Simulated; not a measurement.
# CsO, PBE: a self-consistent calculation at fixed positions

Program: an electronic-structure code (development build), plane waves with its own PAW datasets. The system is an isolated atom, molecule or cluster in a periodic box.

## Input

Lengths are in Å, energies in eV and positions fractional. Keys for the starting density, mixing and convergence are left out.

```yaml
crystal:
  lattice:
    - [11.656537, 0.0, 0.0]
    - [0.0, 13.76505, 0.0]
    - [0.0, 0.0, 11.35879]
  atoms:
    - { symbol: Cs, position: [0.463377264, 0.398455652, 0.513695396], spin: 0.5 }
    - { symbol: O, position: [0.536622736, 0.601544348, 0.486304604], spin: 0.5 }
kpoints:
  mp_grid: { grid: [1, 1, 1], shift: [0.0, 0.0, 0.0] }
magnetization:
  spin_polarized: true
scf:
  occupations: { method: fermi_dirac }
hamiltonian:
  pseudopotentials: { kind: paw }
  xc: pbe
basis:
  ecutwfc: 420
```

## Result

- Free energy: -6234.9393 eV per cell, -3117.4696 eV per atom (its zero depends on the PAW datasets)
- Energy extrapolated to zero smearing: -6234.9267 eV per cell
- Valence electrons: 15
- k-points at the start of the run: 1
- Spin: collinear
- Total spin moment of the cell: about 1.0 μB

Electrons near each atom are the smooth valence density's integral over a sphere (radii in Å: Cs 1.40, O 0.95). The spheres may overlap, only waves up to 11 Å⁻¹ are summed, and the values aren't ionic charges. The spin moments are the program's own, from other spheres that don't overlap.

| Atom | Electrons | Spin moment, μB |
|---|---|---|
| Cs 1 | 6.67 | 0.00 |
| O 2 | 5.27 | 0.98 |

Long-wave Fourier components of the smooth valence density, as its integral over the cell times exp(-iG·r), in electrons:

| h k l | d, Å | Re | Im |
|---|---|---|---|
| 0 1 0 | 13.765 | -11.6 | -0.78 |
| 1 0 0 | 11.656 | -13.9 | -0.29 |
| 0 0 1 | 11.359 | -14.2 | 0.10 |
| 1 1 0 | 8.896 | 8.82 | 0.78 |
| 1 -1 0 | 8.896 | 12.6 | -0.43 |
| 0 1 1 | 8.761 | 11.7 | 0.52 |
| 0 1 -1 | 8.761 | 10.2 | 0.66 |
| 1 0 1 | 8.135 | 13.4 | 0.14 |
| 1 0 -1 | 8.135 | 12.9 | 0.29 |
| 1 1 1 | 7.003 | -9.22 | -0.53 |
| 1 1 -1 | 7.003 | -7.51 | -0.57 |
| 1 -1 1 | 7.003 | -11.4 | 0.38 |
| 1 -1 -1 | 7.003 | -12.4 | 0.24 |
| 0 2 0 | 6.883 | 3.70 | 0.62 |

This state isn't known to be the ground state.
